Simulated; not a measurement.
# Y3Cd9, PBE: a self-consistent calculation at fixed positions

Program: an electronic-structure code (development build), plane waves with its own PAW datasets. The cell is a known structure type with other elements put in, then strained and with its atoms displaced. It was generated, and needn't be a real material.

## Input

Lengths are in Å, energies in eV and positions fractional. Keys for the starting density, mixing and convergence are left out.

```yaml
crystal:
  lattice:
    - [6.735839, -0.111919, -0.055753]
    - [-0.111919, 6.641367, -0.010602]
    - [-0.055753, -0.010602, 7.155887]
  atoms:
    - { symbol: "Y", position: [0.501017, 0.491392, 0.978959] }
    - { symbol: "Y", position: [0.998571, 0.518412, 0.50376] }
    - { symbol: "Y", position: [0.500287, 0.004913, 0.520687] }
    - { symbol: Cd, position: [0.513875, 0.520911, 0.504979] }
    - { symbol: Cd, position: [0.261422, 0.240774, 0.239217] }
    - { symbol: Cd, position: [0.72998, 0.25133, 0.236538] }
    - { symbol: Cd, position: [0.764479, 0.736119, 0.247746] }
    - { symbol: Cd, position: [0.263867, 0.744213, 0.245542] }
    - { symbol: Cd, position: [0.267702, 0.758195, 0.751902] }
    - { symbol: Cd, position: [0.733451, 0.757025, 0.729861] }
    - { symbol: Cd, position: [0.746791, 0.247586, 0.773548] }
    - { symbol: Cd, position: [0.262824, 0.252504, 0.773319] }
kpoints:
  mp_grid: { grid: [3, 3, 3], shift: [0.5, 0.5, 0.0] }
magnetization:
  spin_polarized: false
scf:
  occupations: { method: fermi_dirac }
  lower_state_search: "off"
hamiltonian:
  pseudopotentials: { kind: paw }
  xc: pbe
basis:
  ecutwfc: 420
```

## Result

- Free energy: -85832.8508 eV per cell, -7152.7376 eV per atom (its zero depends on the PAW datasets)
- Energy extrapolated to zero smearing: -85832.6912 eV per cell
- Valence electrons: 213
- k-points at the start of the run: 14
- Spin: not polarised

Electrons near each atom are the smooth valence density's integral over a sphere (radii in Å: Y 1.40, Cd 1.40). The spheres may overlap, only waves up to 11 Å⁻¹ are summed, and the values aren't ionic charges.

| Atom | Electrons |
|---|---|
| Y 1 | 9.10 |
| Y 2 | 8.95 |
| Y 3 | 9.05 |
| Cd 4 | 18.90 |
| Cd 5 | 18.75 |
| Cd 6 | 18.77 |
| Cd 7 | 18.78 |
| Cd 8 | 18.78 |
| Cd 9 | 18.85 |
| Cd 10 | 18.91 |
| Cd 11 | 18.81 |
| Cd 12 | 18.83 |

Long-wave Fourier components of the smooth valence density, as the integral over the cell of the density times exp(-iG·r), in electrons:

| h k l | d, Å | Re | Im |
|---|---|---|---|
| 0 0 1 | 7.155 | -20.8 | 2.84 |
| 1 0 0 | 6.732 | -36.7 | 1.71 |
| 0 1 0 | 6.639 | -26.7 | 2.59 |
| 1 0 -1 | 4.943 | 8.72 | 0.74 |
| 0 1 -1 | 4.875 | 8.96 | -14.2 |
| 1 0 1 | 4.864 | 8.51 | -8.26 |
| 0 1 1 | 4.858 | 8.66 | -9.95 |
| 1 -1 0 | 4.808 | 8.66 | -4.01 |
| 1 1 0 | 4.650 | 8.33 | -2.23 |
| 1 -1 -1 | 4.008 | 9.06 | -0.94 |
| 1 -1 1 | 3.974 | -5.18 | -0.65 |
| 1 1 -1 | 3.923 | 4.69 | 2.83 |
| 1 1 1 | 3.875 | 9.98 | 3.82 |
| 0 0 2 | 3.578 | -83.8 | -1.68 |

This state isn't known to be the ground state.
